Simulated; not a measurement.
# Sn16La8Ni16, r2SCAN: a self-consistent calculation at fixed positions

Program: an electronic-structure code (development build), plane waves with its own PAW datasets. The cell is a slab in vacuum. It was generated, and needn't be a real material.

## Input

Lengths are in Å, energies in eV and positions fractional. Keys for the starting density, mixing and convergence are left out.

```yaml
crystal:
  lattice:
    - [4.348267, 0.0, 0.0]
    - [2.170488, -8.283998, 0.0]
    - [0.0, 0.0, 30.054963]
  atoms:
    - { symbol: Sn, position: [0.235138, 0.501798, 0.051154] }
    - { symbol: Sn, position: [0.05805, 0.907007, 0.143193] }
    - { symbol: Sn, position: [0.815422, 0.330198, 0.227217] }
    - { symbol: Sn, position: [0.55263, 0.76144, 0.320282] }
    - { symbol: Sn, position: [0.353275, 0.191887, 0.405398] }
    - { symbol: Sn, position: [0.117509, 0.605826, 0.48899] }
    - { symbol: Sn, position: [0.899017, 0.019665, 0.575845] }
    - { symbol: Sn, position: [0.682397, 0.436199, 0.665402] }
    - { symbol: Sn, position: [0.51866, 0.903489, 0.035441] }
    - { symbol: Sn, position: [0.324341, 0.315002, 0.119961] }
    - { symbol: Sn, position: [0.125907, 0.745829, 0.20886] }
    - { symbol: Sn, position: [0.921909, 0.170417, 0.296207] }
    - { symbol: Sn, position: [0.648138, 0.573447, 0.37917] }
    - { symbol: Sn, position: [0.412706, 0.999873, 0.468466] }
    - { symbol: Sn, position: [0.223135, 0.424084, 0.552462] }
    - { symbol: Sn, position: [0.993227, 0.82184, 0.642878] }
    - { symbol: La, position: [0.901205, 0.223423, 0.043649] }
    - { symbol: La, position: [0.672473, 0.629493, 0.127671] }
    - { symbol: La, position: [0.466323, 0.041431, 0.215489] }
    - { symbol: La, position: [0.20805, 0.459125, 0.306291] }
    - { symbol: La, position: [0.010854, 0.880715, 0.394851] }
    - { symbol: La, position: [0.755372, 0.304138, 0.484953] }
    - { symbol: La, position: [0.55406, 0.737149, 0.568508] }
    - { symbol: La, position: [0.360458, 0.127543, 0.660339] }
    - { symbol: Ni, position: [0.661155, 0.615561, 0.027229] }
    - { symbol: Ni, position: [0.465793, 0.029175, 0.108404] }
    - { symbol: Ni, position: [0.266398, 0.460319, 0.196421] }
    - { symbol: Ni, position: [0.051855, 0.866629, 0.282045] }
    - { symbol: Ni, position: [0.844894, 0.254501, 0.374212] }
    - { symbol: Ni, position: [0.615941, 0.695308, 0.463807] }
    - { symbol: Ni, position: [0.391495, 0.091419, 0.549704] }
    - { symbol: Ni, position: [0.133588, 0.548366, 0.630186] }
    - { symbol: Ni, position: [0.075155, 0.819446, 0.066504] }
    - { symbol: Ni, position: [0.875152, 0.243601, 0.147852] }
    - { symbol: Ni, position: [0.665415, 0.650772, 0.241668] }
    - { symbol: Ni, position: [0.41352, 0.072431, 0.322349] }
    - { symbol: Ni, position: [0.184071, 0.473831, 0.407859] }
    - { symbol: Ni, position: [0.959547, 0.913316, 0.503039] }
    - { symbol: Ni, position: [0.739263, 0.312225, 0.589534] }
    - { symbol: Ni, position: [0.521792, 0.73331, 0.678217] }
kpoints:
  mp_grid: { grid: [4, 2, 1], shift: [0.5, 0.0, 0.0] }
magnetization:
  spin_polarized: false
scf:
  occupations: { method: gaussian, width: 0.0333 }
  lower_state_search: "off"
hamiltonian:
  pseudopotentials: { kind: paw }
  xc: r2scan
basis:
  ecutwfc: 500
```

## Result

- Free energy: -240266.7780 eV per cell, -6006.6694 eV per atom (its zero depends on the PAW datasets)
- Energy extrapolated to zero smearing: -240266.7704 eV per cell
- Valence electrons: 600
- k-points at the start of the run: 4
- Spin: not polarised

Electrons near each atom are the smooth valence density's integral over a sphere (radii in Å: Sn 1.40, La 1.40, Ni 1.38). The spheres may overlap, only waves up to 11 Å⁻¹ are summed, and the values aren't ionic charges.

| Atom | Electrons |
|---|---|
| Sn 1 | 12.62 |
| Sn 2 | 12.74 |
| Sn 3 | 12.67 |
| Sn 4 | 12.75 |
| Sn 5 | 12.78 |
| Sn 6 | 12.78 |
| Sn 7 | 12.83 |
| Sn 8 | 12.44 |
| Sn 9 | 12.54 |
| Sn 10 | 12.76 |
| Sn 11 | 12.84 |
| Sn 12 | 12.83 |
| Sn 13 | 12.74 |
| Sn 14 | 12.72 |
| Sn 15 | 12.68 |
| Sn 16 | 12.70 |
| La 17 | 8.21 |
| La 18 | 8.26 |
| La 19 | 8.25 |
| La 20 | 8.27 |
| La 21 | 8.23 |
| La 22 | 8.25 |
| La 23 | 8.27 |
| La 24 | 8.13 |
| Ni 25 | 17.69 |
| Ni 26 | 17.83 |
| Ni 27 | 17.74 |
| Ni 28 | 17.78 |
| Ni 29 | 17.89 |
| Ni 30 | 17.86 |
| Ni 31 | 17.89 |
| Ni 32 | 17.80 |
| Ni 33 | 17.79 |
| Ni 34 | 17.85 |
| Ni 35 | 17.69 |
| Ni 36 | 17.85 |
| Ni 37 | 17.89 |
| Ni 38 | 17.88 |
| Ni 39 | 17.76 |
| Ni 40 | 17.53 |

Long-wave Fourier components of the smooth valence density, as its integral over the cell times exp(-iG·r), in electrons:

| h k l | d, Å | Re | Im |
|---|---|---|---|
| 0 0 1 | 30.055 | -129 | -180 |
| 0 0 2 | 15.027 | 42.3 | -126 |
| 0 0 3 | 10.018 | 25.2 | -9.87 |
| 0 1 0 | 8.284 | -7.41 | 23.7 |
| 0 1 1 | 7.986 | -9.87 | 0.48 |
| 0 1 -1 | 7.986 | 11.1 | 23.3 |
| 0 0 4 | 7.514 | -34.6 | -34.0 |
| 0 1 2 | 7.255 | 21.7 | 10.3 |
| 0 1 -2 | 7.255 | 0.86 | 1.53 |
| 0 1 3 | 6.384 | -12.9 | 23.7 |
| 0 1 -3 | 6.384 | -24.4 | 21.3 |
| 0 0 5 | 6.011 | -5.14 | -55.1 |
| 0 1 4 | 5.566 | -5.74 | 5.29 |
| 0 1 -4 | 5.566 | 21.4 | 120 |

This state isn't known to be the ground state.
